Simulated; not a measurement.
# ONa2, PBE: a self-consistent calculation at fixed positions

Program: an electronic-structure code (development build), plane waves with its own PAW datasets. The cell matches entry 1010876 of the Crystallography Open Database, at 1.036 times its volume per atom.

## Input

Lengths are in Å, energies in eV and positions fractional. Keys for the starting density, mixing and convergence are left out.

```yaml
crystal:
  lattice:
    - [0.0, 2.808286, 2.808286]
    - [2.808286, 0.0, 2.808286]
    - [2.808286, 2.808286, 0.0]
  atoms:
    - { symbol: O, position: [0.0, 0.0, 0.0] }
    - { symbol: Na, position: [0.25, 0.25, 0.25] }
    - { symbol: Na, position: [0.75, 0.75, 0.75] }
kpoints:
  mp_grid: { grid: [6, 6, 6], shift: [0.0, 0.0, 0.0] }
magnetization:
  spin_polarized: false
scf:
  occupations: { method: fermi_dirac }
  lower_state_search: "off"
hamiltonian:
  pseudopotentials: { kind: paw }
  xc: pbe
basis:
  ecutwfc: 420
```

## Result

- Free energy: -3541.3965 eV per cell, -1180.4655 eV per atom (its zero depends on the PAW datasets)
- Energy extrapolated to zero smearing: -3541.3965 eV per cell
- Valence electrons: 24
- k-points at the start of the run: 16
- Spin: not polarised

Electrons near each atom are the smooth valence density's integral over a sphere (radii in Å: O 0.95, Na 1.40). The spheres may overlap, only waves up to 11 Å⁻¹ are summed, and the values aren't ionic charges.

| Atom | Electrons |
|---|---|
| O 1 | 5.57 |
| Na 2 | 8.43 |
| Na 3 | 8.43 |

Long-wave Fourier components of the smooth valence density, as its integral over the cell times exp(-iG·r), in electrons:

| h k l | d, Å | Re | Im |
|---|---|---|---|
| 0 0 1 | 3.243 | 4.91 | 0.00 |
| 0 1 0 | 3.243 | 4.91 | 0.00 |
| 1 0 0 | 3.243 | 4.91 | 0.00 |
| 1 1 1 | 3.243 | 4.91 | 0.00 |
| 0 1 1 | 2.808 | -8.62 | 0.00 |
| 1 0 1 | 2.808 | -8.62 | 0.00 |
| 1 1 0 | 2.808 | -8.62 | 0.00 |
| 0 1 -1 | 1.986 | 13.5 | 0.00 |
| 1 0 -1 | 1.986 | 13.5 | 0.00 |
| 1 1 2 | 1.986 | 13.5 | 0.00 |
| 1 2 1 | 1.986 | 13.5 | 0.00 |
| 1 -1 0 | 1.986 | 13.5 | 0.00 |
| 2 1 1 | 1.986 | 13.5 | 0.00 |
| 0 1 2 | 1.694 | 2.19 | 0.00 |

This state isn't known to be the ground state.
